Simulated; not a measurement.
# B12O2, BLYP: a self-consistent calculation at fixed positions

Program: an electronic-structure code (development build), plane waves with its own PAW datasets. The cell is a crystal's, with a point defect. It was generated, and needn't be a real material.

## Input

Lengths are in Å, energies in eV and positions fractional. Keys for the starting density, mixing and convergence are left out.

```yaml
crystal:
  lattice:
    - [2.602477, 1.577864, 3.98908]
    - [-2.691912, 1.538565, 4.062378]
    - [-0.078752, -2.928999, 3.954989]
  atoms:
    - { symbol: B, position: [0.008174, 0.342784, 0.983138] }
    - { symbol: B, position: [0.003113, 0.998554, 0.330365] }
    - { symbol: B, position: [0.331618, 0.001803, 0.998226] }
    - { symbol: B, position: [0.000939, 0.68115, 0.991235] }
    - { symbol: B, position: [0.669615, 0.998361, 0.994843] }
    - { symbol: B, position: [0.986491, 0.002595, 0.669042] }
    - { symbol: B, position: [0.628424, 0.631962, 0.619477] }
    - { symbol: O, position: [0.384098, 0.371458, 0.374324] }
    - { symbol: B, position: [0.79864, 0.326861, 0.792286] }
    - { symbol: B, position: [0.775483, 0.788853, 0.337341] }
    - { symbol: B, position: [0.333635, 0.793237, 0.785721] }
    - { symbol: O, position: [0.206897, 0.670419, 0.211497] }
    - { symbol: B, position: [0.661609, 0.19782, 0.216357] }
    - { symbol: B, position: [0.216301, 0.207149, 0.665669] }
kpoints:
  mp_grid: { grid: [4, 4, 4], shift: [0.5, 0.0, 0.5] }
magnetization:
  spin_polarized: false
scf:
  occupations: { method: fermi_dirac }
  lower_state_search: "off"
hamiltonian:
  pseudopotentials: { kind: paw }
  xc: blyp
basis:
  ecutwfc: 420
```

## Result

- Free energy: -3002.2223 eV per cell, -214.4445 eV per atom (its zero depends on the PAW datasets)
- Energy extrapolated to zero smearing: -3002.2045 eV per cell
- Valence electrons: 48
- k-points at the start of the run: 32
- Spin: not polarised

Electrons near each atom are the smooth valence density's integral over a sphere (radii in Å: B 1.15, O 0.95). The spheres may overlap, only waves up to 11 Å⁻¹ are summed, and the values aren't ionic charges.

| Atom | Electrons |
|---|---|
| B 1 | 3.66 |
| B 2 | 3.67 |
| B 3 | 3.73 |
| B 4 | 3.72 |
| B 5 | 3.88 |
| B 6 | 3.87 |
| B 7 | 4.44 |
| O 8 | 6.25 |
| B 9 | 4.06 |
| B 10 | 4.11 |
| B 11 | 3.96 |
| O 12 | 5.93 |
| B 13 | 4.36 |
| B 14 | 4.43 |

Long-wave Fourier components of the smooth valence density, as its integral over the cell times exp(-iG·r), in electrons:

| h k l | d, Å | Re | Im |
|---|---|---|---|
| 0 1 0 | 4.293 | 0.30 | 0.67 |
| 1 0 0 | 4.275 | 1.58 | -4.42 |
| 0 0 1 | 4.158 | 1.54 | -4.34 |
| 1 1 1 | 3.999 | 11.3 | -3.46 |
| 0 1 1 | 3.660 | 4.22 | 4.59 |
| 1 1 0 | 3.648 | 3.74 | 4.93 |
| 1 0 1 | 3.546 | -0.18 | 1.66 |
| 1 -1 0 | 2.646 | 0.58 | 0.69 |
| 1 0 -1 | 2.621 | 5.94 | -0.69 |
| 0 1 -1 | 2.586 | 0.46 | -0.82 |
| 1 2 1 | 2.548 | -9.61 | 2.90 |
| 2 1 1 | 2.502 | -10.7 | -2.03 |
| 1 1 2 | 2.458 | -9.91 | -2.40 |
| 1 -1 -1 | 2.257 | -8.25 | -0.15 |

This state isn't known to be the ground state.
